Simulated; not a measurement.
# Ca2Ir2O6, revPBE: a self-consistent calculation at fixed positions

Program: an electronic-structure code (development build), plane waves with its own PAW datasets. The cell matches entry 9010481 of the Crystallography Open Database, at 0.962 times its volume per atom.

## Input

Lengths are in Å, energies in eV and positions fractional. Keys for the starting density, mixing and convergence are left out.

```yaml
crystal:
  lattice:
    - [1.55342079, 4.86949441, 0.0]
    - [1.55342079, -4.86949441, 0.0]
    - [0.0, 0.0, -7.20816467]
  atoms:
    - { symbol: Ca, position: [0.7492, 0.2508, 0.75] }
    - { symbol: Ca, position: [0.2508, 0.7492, 0.25] }
    - { symbol: Ir, position: [0.0, 0.0, 0.0] }
    - { symbol: Ir, position: [0.0, 0.0, 0.5] }
    - { symbol: O, position: [0.0779, 0.9221, 0.75] }
    - { symbol: O, position: [0.9221, 0.0779, 0.25] }
    - { symbol: O, position: [0.3658, 0.6342, 0.5548] }
    - { symbol: O, position: [0.6342, 0.3658, 0.0548] }
    - { symbol: O, position: [0.6342, 0.3658, 0.4452] }
    - { symbol: O, position: [0.3658, 0.6342, 0.9452] }
kpoints:
  mp_grid: { grid: [6, 6, 3], shift: [0.0, 0.0, 0.5] }
magnetization:
  spin_polarized: false
scf:
  occupations: { method: fermi_dirac }
  lower_state_search: "off"
hamiltonian:
  pseudopotentials: { kind: paw }
  xc: revpbe
basis:
  ecutwfc: 420
```

## Result

- Free energy: -30943.0686 eV per cell, -3094.3069 eV per atom (its zero depends on the PAW datasets)
- Energy extrapolated to zero smearing: -30942.9842 eV per cell
- Valence electrons: 90
- k-points at the start of the run: 26
- Spin: not polarised

Electrons near each atom are the smooth valence density's integral over a sphere (radii in Å: Ca 1.40, Ir 1.40, O 0.95). The spheres may overlap, only waves up to 11 Å⁻¹ are summed, and the values aren't ionic charges.

| Atom | Electrons |
|---|---|
| Ca 1 | 8.75 |
| Ca 2 | 8.75 |
| Ir 3 | 16.43 |
| Ir 4 | 16.43 |
| O 5 | 5.80 |
| O 6 | 5.80 |
| O 7 | 5.71 |
| O 8 | 5.71 |
| O 9 | 5.71 |
| O 10 | 5.71 |

Long-wave Fourier components of the smooth valence density, as its integral over the cell times exp(-iG·r), in electrons:

| h k l | d, Å | Re | Im |
|---|---|---|---|
| 1 -1 0 | 4.870 | 15.1 | 0.00 |
| 1 -1 1 | 4.035 | 1.71 | 0.00 |
| 1 -1 -1 | 4.035 | -1.71 | 0.00 |
| 0 0 2 | 3.604 | 15.1 | 0.00 |
| 0 1 0 | 2.960 | 15.3 | 0.00 |
| 1 0 0 | 2.960 | 15.3 | 0.00 |
| 1 -1 2 | 2.897 | 23.5 | 0.00 |
| 1 -1 -2 | 2.897 | 23.5 | 0.00 |
| 0 1 1 | 2.738 | 2.25 | 0.00 |
| 0 1 -1 | 2.738 | -2.25 | 0.00 |
| 1 0 1 | 2.738 | -2.25 | 0.00 |
| 1 0 -1 | 2.738 | 2.25 | 0.00 |
| 2 -2 0 | 2.435 | 7.03 | 0.00 |
| 2 -2 1 | 2.307 | 7.47 | 0.00 |

This state isn't known to be the ground state.
